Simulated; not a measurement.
# Mg4Ge2F8, PBE: a self-consistent calculation at fixed positions

Program: an electronic-structure code (development build), plane waves with its own PAW datasets. The cell is a known structure type with other elements put in, then strained and with its atoms displaced. It was generated, and needn't be a real material.

## Input

Lengths are in Å, energies in eV and positions fractional. Keys for the starting density, mixing and convergence are left out.

```yaml
crystal:
  lattice:
    - [-0.053513, 4.461235, 4.250212]
    - [4.337514, 0.022293, 4.174406]
    - [4.304733, 4.352648, 0.055074]
  atoms:
    - { symbol: Mg, position: [0.962175, 0.986331, 0.018107] }
    - { symbol: Mg, position: [0.53135, 0.981351, 0.019063] }
    - { symbol: Mg, position: [0.996879, 0.993652, 0.490464] }
    - { symbol: Mg, position: [0.969511, 0.514636, 0.013703] }
    - { symbol: Ge, position: [0.608056, 0.615856, 0.625442] }
    - { symbol: Ge, position: [0.381814, 0.381944, 0.363652] }
    - { symbol: F, position: [0.753115, 0.76876, 0.249785] }
    - { symbol: F, position: [0.233756, 0.744969, 0.269139] }
    - { symbol: F, position: [0.753252, 0.752769, 0.750137] }
    - { symbol: F, position: [0.764726, 0.248661, 0.251418] }
    - { symbol: F, position: [0.725204, 0.254678, 0.76434] }
    - { symbol: F, position: [0.248707, 0.259267, 0.755544] }
    - { symbol: F, position: [0.265911, 0.740406, 0.732225] }
    - { symbol: F, position: [0.245121, 0.258093, 0.246554] }
kpoints:
  mp_grid: { grid: [4, 4, 4], shift: [0.5, 0.0, 0.5] }
magnetization:
  spin_polarized: false
scf:
  occupations: { method: fermi_dirac }
  lower_state_search: "off"
hamiltonian:
  pseudopotentials: { kind: paw }
  xc: pbe
basis:
  ecutwfc: 420
```

## Result

- Free energy: -22748.5345 eV per cell, -1624.8953 eV per atom (its zero depends on the PAW datasets)
- Energy extrapolated to zero smearing: -22748.4737 eV per cell
- Valence electrons: 124
- k-points at the start of the run: 32
- Spin: not polarised

Electrons near each atom are the smooth valence density's integral over a sphere (radii in Å: Mg 1.40, Ge 1.40, F 0.96). The spheres may overlap, only waves up to 11 Å⁻¹ are summed, and the values aren't ionic charges.

| Atom | Electrons |
|---|---|
| Mg 1 | 9.71 |
| Mg 2 | 9.44 |
| Mg 3 | 9.45 |
| Mg 4 | 9.42 |
| Ge 5 | 14.34 |
| Ge 6 | 13.85 |
| F 7 | 6.88 |
| F 8 | 6.81 |
| F 9 | 6.78 |
| F 10 | 6.81 |
| F 11 | 6.84 |
| F 12 | 6.74 |
| F 13 | 6.83 |
| F 14 | 6.78 |

Long-wave Fourier components of the smooth valence density, as its integral over the cell times exp(-iG·r), in electrons:

| h k l | d, Å | Re | Im |
|---|---|---|---|
| 1 0 0 | 5.064 | -1.21 | 4.85 |
| 1 1 1 | 4.983 | -2.84 | 3.35 |
| 0 1 0 | 4.945 | -1.29 | 2.68 |
| 0 0 1 | 4.898 | 0.11 | -3.65 |
| 1 0 1 | 4.394 | 1.21 | 2.59 |
| 0 1 1 | 4.347 | 0.36 | -2.80 |
| 1 1 0 | 4.183 | 2.41 | 5.30 |
| 1 -1 0 | 3.121 | 20.8 | 2.91 |
| 2 1 1 | 3.077 | -20.2 | -5.76 |
| 1 1 2 | 3.060 | -19.1 | 1.65 |
| 1 0 -1 | 3.021 | 18.6 | 9.04 |
| 1 2 1 | 3.008 | -19.0 | 1.06 |
| 0 1 -1 | 2.985 | 19.1 | 1.68 |
| 2 0 1 | 2.673 | 23.6 | 1.45 |

This state isn't known to be the ground state.
